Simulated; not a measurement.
# N2CLi2, PBE: a self-consistent calculation at fixed positions

Program: an electronic-structure code (development build), plane waves with its own PAW datasets. The cell matches entry 4031435 of the Crystallography Open Database, at 1.029 times its volume per atom.

## Input

Lengths are in Å, energies in eV and positions fractional. Keys for the starting density, mixing and convergence are left out.

```yaml
crystal:
  lattice:
    - [0.0, 3.722495, 0.0]
    - [3.722495, 0.0, 0.0]
    - [1.861247, 1.861247, -4.375723]
  atoms:
    - { symbol: "N", position: [0.1419, 0.1419, 0.7162] }
    - { symbol: "N", position: [0.8581, 0.8581, 0.2838] }
    - { symbol: C, position: [0.0, 0.0, 0.0] }
    - { symbol: Li, position: [0.75, 0.25, 0.5] }
    - { symbol: Li, position: [0.25, 0.75, 0.5] }
kpoints:
  mp_grid: { grid: [5, 5, 4], shift: [0.5, 0.5, 0.0] }
magnetization:
  spin_polarized: false
scf:
  occupations: { method: fermi_dirac }
  lower_state_search: "off"
hamiltonian:
  pseudopotentials: { kind: paw }
  xc: pbe
basis:
  ecutwfc: 420
```

## Result

- Free energy: -1431.7274 eV per cell, -286.3455 eV per atom (its zero depends on the PAW datasets)
- Energy extrapolated to zero smearing: -1431.7274 eV per cell
- Valence electrons: 20
- k-points at the start of the run: 33
- Spin: not polarised

Electrons near each atom are the smooth valence density's integral over a sphere (radii in Å: N 1.02, C 1.06, Li 1.40). The spheres may overlap, only waves up to 11 Å⁻¹ are summed, and the values aren't ionic charges.

| Atom | Electrons |
|---|---|
| N 1 | 5.33 |
| N 2 | 5.33 |
| C 3 | 5.16 |
| Li 4 | 3.23 |
| Li 5 | 3.23 |

Long-wave Fourier components of the smooth valence density, as its integral over the cell times exp(-iG·r), in electrons:

| h k l | d, Å | Re | Im |
|---|---|---|---|
| 0 0 1 | 4.376 | -3.51 | 0.00 |
| 0 1 0 | 3.425 | 7.28 | 0.00 |
| 0 1 1 | 3.425 | 7.28 | 0.00 |
| 1 0 0 | 3.425 | 7.28 | 0.00 |
| 1 0 1 | 3.425 | 7.28 | 0.00 |
| 1 1 1 | 2.632 | 4.50 | 0.00 |
| 1 -1 0 | 2.632 | 4.50 | 0.00 |
| 0 1 2 | 2.296 | -3.25 | 0.00 |
| 0 1 -1 | 2.296 | -3.25 | 0.00 |
| 1 0 2 | 2.296 | -3.25 | 0.00 |
| 1 0 -1 | 2.296 | -3.25 | 0.00 |
| 1 1 2 | 2.256 | 3.57 | 0.00 |
| 1 -1 1 | 2.256 | 3.57 | 0.00 |
| 1 -1 -1 | 2.256 | 3.57 | 0.00 |

This state isn't known to be the ground state.
